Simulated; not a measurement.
# Y2Au2B2, a composed functional: a self-consistent calculation at fixed positions

Program: an electronic-structure code (development build), plane waves with its own PAW datasets. The cell is a known structure type with other elements put in, then strained and with its atoms displaced. It was generated, and needn't be a real material.

## Input

Lengths are in Å, energies in eV and positions fractional. Keys for the starting density, mixing and convergence are left out.

```yaml
crystal:
  lattice:
    - [4.114545, -0.064709, 0.096976]
    - [-2.113313, 3.669184, -0.08848]
    - [0.156631, -0.074585, 6.671964]
  atoms:
    - { symbol: "Y", position: [0.02785, 0.011108, 0.496368] }
    - { symbol: Au, position: [0.661157, 0.32087, 0.242708] }
    - { symbol: Au, position: [0.658337, 0.297912, 0.77256] }
    - { symbol: "Y", position: [0.971217, 0.997836, 0.985183] }
    - { symbol: B, position: [0.352019, 0.616619, 0.295298] }
    - { symbol: B, position: [0.31658, 0.690191, 0.71815] }
kpoints:
  mp_grid: { grid: [3, 3, 2], shift: [0, 0, 0] }
magnetization:
  spin_polarized: false
scf:
  occupations: { method: methfessel_paxton, width: 0.0195 }
hamiltonian:
  pseudopotentials: { kind: paw }
  xc: { preset: r2scan0, exx: 0.213 }
basis:
  ecutwfc: 500
```

## Result

The hybrid ran on the mesh above. Its free energy and density were then corrected to a 5×5×3 mesh, by adding the change that an r2SCAN run showed between the two meshes.

- Free energy: -34355.0106 eV per cell, -5725.8351 eV per atom (its zero depends on the PAW datasets)
- Valence electrons: 66
- k-points at the start of the run: 10
- Spin: not polarised

Electrons near each atom are the smooth valence density's integral over a sphere (radii in Å: Y 1.40, Au 1.40, B 1.15). The spheres may overlap, only waves up to 11 Å⁻¹ are summed, and the values aren't ionic charges.

| Atom | Electrons |
|---|---|
| Y 1 | 8.97 |
| Au 2 | 18.19 |
| Au 3 | 18.25 |
| Y 4 | 8.98 |
| B 5 | 2.54 |
| B 6 | 2.55 |

Long-wave Fourier components of the smooth valence density, as its integral over the cell times exp(-iG·r), in electrons:

| h k l | d, Å | Re | Im |
|---|---|---|---|
| 0 0 1 | 6.665 | 1.88 | 0.54 |
| 0 1 0 | 3.635 | 0.90 | -22.7 |
| 1 -1 0 | 3.625 | -4.75 | -18.4 |
| 1 0 0 | 3.532 | -3.82 | 19.5 |
| 0 0 2 | 3.333 | -16.2 | 4.04 |
| 1 -1 1 | 3.256 | -2.01 | -2.71 |
| 0 1 -1 | 3.220 | -0.43 | -4.95 |
| 0 1 1 | 3.163 | -0.22 | 0.29 |
| 1 0 1 | 3.160 | -0.61 | 5.05 |
| 1 -1 -1 | 3.118 | -0.53 | 0.69 |
| 1 0 -1 | 3.083 | -1.18 | 3.92 |
| 1 -1 2 | 2.519 | 21.1 | 14.2 |
| 0 1 -2 | 2.483 | 13.9 | 15.6 |
| 1 0 2 | 2.461 | 17.1 | -14.5 |

This state isn't known to be the ground state.
